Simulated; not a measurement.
# Se2TlBr, r2SCAN: a self-consistent calculation at fixed positions

Program: an electronic-structure code (development build), plane waves with its own PAW datasets. The cell is a known structure type with other elements put in, at an estimated volume. It was generated, and needn't be a real material.

## Input

Lengths are in Å, energies in eV and positions fractional. Keys for the starting density, mixing and convergence are left out.

```yaml
crystal:
  lattice:
    - [4.130748, 0.0, 0.0]
    - [-2.065374, 3.577333, 0.0]
    - [-2.065374, 1.192444, 7.679643]
  atoms:
    - { symbol: Se, position: [0.23314, 0.76686, 0.69942] }
    - { symbol: Se, position: [0.76686, 0.23314, 0.30058] }
    - { symbol: Tl, position: [0.5, 0.5, 0.5] }
    - { symbol: Br, position: [0.0, 0.0, 0.0] }
kpoints:
  mp_grid: { grid: [5, 5, 3], shift: [0.5, 0.5, 0.5] }
magnetization:
  spin_polarized: false
scf:
  occupations: { method: gaussian, width: 0.0236 }
  lower_state_search: "off"
hamiltonian:
  pseudopotentials: { kind: paw }
  xc: r2scan
basis:
  ecutwfc: 500
```

## Result

- Free energy: -25207.1632 eV per cell, -6301.7908 eV per atom (its zero depends on the PAW datasets)
- Energy extrapolated to zero smearing: -25207.1629 eV per cell
- Valence electrons: 52
- k-points at the start of the run: 24
- Spin: not polarised

Electrons near each atom are the smooth valence density's integral over a sphere (radii in Å: Se 1.40, Tl 1.40, Br 1.40). The spheres may overlap, only waves up to 11 Å⁻¹ are summed, and the values aren't ionic charges.

| Atom | Electrons |
|---|---|
| Se 1 | 14.75 |
| Se 2 | 14.75 |
| Tl 3 | 11.22 |
| Br 4 | 5.86 |

Long-wave Fourier components of the smooth valence density, as its integral over the cell times exp(-iG·r), in electrons:

| h k l | d, Å | Re | Im |
|---|---|---|---|
| 0 0 1 | 7.680 | -14.7 | 0.00 |
| 0 0 2 | 3.840 | -7.24 | 0.00 |
| 0 1 0 | 3.535 | -1.86 | 0.00 |
| 1 0 0 | 3.535 | -1.86 | 0.00 |
| 1 -1 -1 | 3.535 | -1.88 | 0.00 |
| 0 1 1 | 3.416 | -11.6 | 0.00 |
| 1 0 -1 | 3.416 | -11.6 | 0.00 |
| 1 -1 0 | 3.416 | -11.6 | 0.00 |
| 0 1 -1 | 3.039 | 29.7 | 0.00 |
| 1 0 1 | 3.039 | 29.7 | 0.00 |
| 1 -1 -2 | 3.039 | 29.7 | 0.00 |
| 0 1 2 | 2.826 | 6.63 | 0.00 |
| 1 0 -2 | 2.826 | 6.63 | 0.00 |
| 1 -1 1 | 2.826 | 6.61 | 0.00 |

This state isn't known to be the ground state.
